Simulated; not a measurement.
# K4Ba2, r2SCAN: a self-consistent calculation at fixed positions

Program: an electronic-structure code (development build), plane waves with its own PAW datasets. The cell is a known structure type with other elements put in, then strained and with its atoms displaced. It was generated, and needn't be a real material.

## Input

Lengths are in Å, energies in eV and positions fractional. Keys for the starting density, mixing and convergence are left out.

```yaml
crystal:
  lattice:
    - [3.509724, 6.061649, -0.006099]
    - [3.500742, -6.056458, 0.025926]
    - [-0.020908, 0.019518, -7.379556]
  atoms:
    - { symbol: K, position: [0.662524, 0.344763, 0.740674] }
    - { symbol: K, position: [0.323285, 0.633096, 0.243143] }
    - { symbol: Ba, position: [0.356612, 0.686216, 0.746901] }
    - { symbol: Ba, position: [0.681758, 0.319952, 0.26118] }
    - { symbol: K, position: [0.027025, 0.02118, 0.010786] }
    - { symbol: K, position: [0.992883, 0.013432, 0.503632] }
kpoints:
  mp_grid: { grid: [3, 3, 3], shift: [0.5, 0.5, 0.5] }
magnetization:
  spin_polarized: false
scf:
  occupations: { method: fermi_dirac }
  lower_state_search: "off"
hamiltonian:
  pseudopotentials: { kind: paw }
  xc: r2scan
basis:
  ecutwfc: 500
```

## Result

- Free energy: -18096.8763 eV per cell, -3016.1460 eV per atom (its zero depends on the PAW datasets)
- Energy extrapolated to zero smearing: -18096.7343 eV per cell
- Valence electrons: 56
- k-points at the start of the run: 14
- Spin: not polarised

Electrons near each atom are the smooth valence density's integral over a sphere (radii in Å: K 1.40, Ba 1.40). The spheres may overlap, only waves up to 11 Å⁻¹ are summed, and the values aren't ionic charges.

| Atom | Electrons |
|---|---|
| K 1 | 7.86 |
| K 2 | 7.86 |
| Ba 3 | 7.33 |
| Ba 4 | 7.33 |
| K 5 | 7.84 |
| K 6 | 7.84 |

Long-wave Fourier components of the smooth valence density, as its integral over the cell times exp(-iG·r), in electrons:

| h k l | d, Å | Re | Im |
|---|---|---|---|
| 0 0 1 | 7.379 | -0.87 | -0.34 |
| 1 0 0 | 6.072 | 0.09 | -0.34 |
| 0 1 0 | 6.064 | -0.25 | -2.14 |
| 1 -1 0 | 6.059 | 0.90 | 1.65 |
| 0 1 -1 | 4.703 | 0.54 | -0.15 |
| 1 -1 1 | 4.695 | 2.96 | 0.08 |
| 1 0 -1 | 4.694 | 1.97 | -0.28 |
| 1 0 1 | 4.684 | -1.53 | -4.27 |
| 1 -1 -1 | 4.671 | -2.14 | -0.62 |
| 0 1 1 | 4.668 | -0.10 | 1.10 |
| 0 0 2 | 3.690 | -8.81 | -1.75 |
| 1 1 0 | 3.505 | 30.5 | -1.83 |
| 2 -1 0 | 3.502 | 30.6 | -1.86 |
| 1 -2 0 | 3.498 | 30.3 | 0.01 |

This state isn't known to be the ground state.
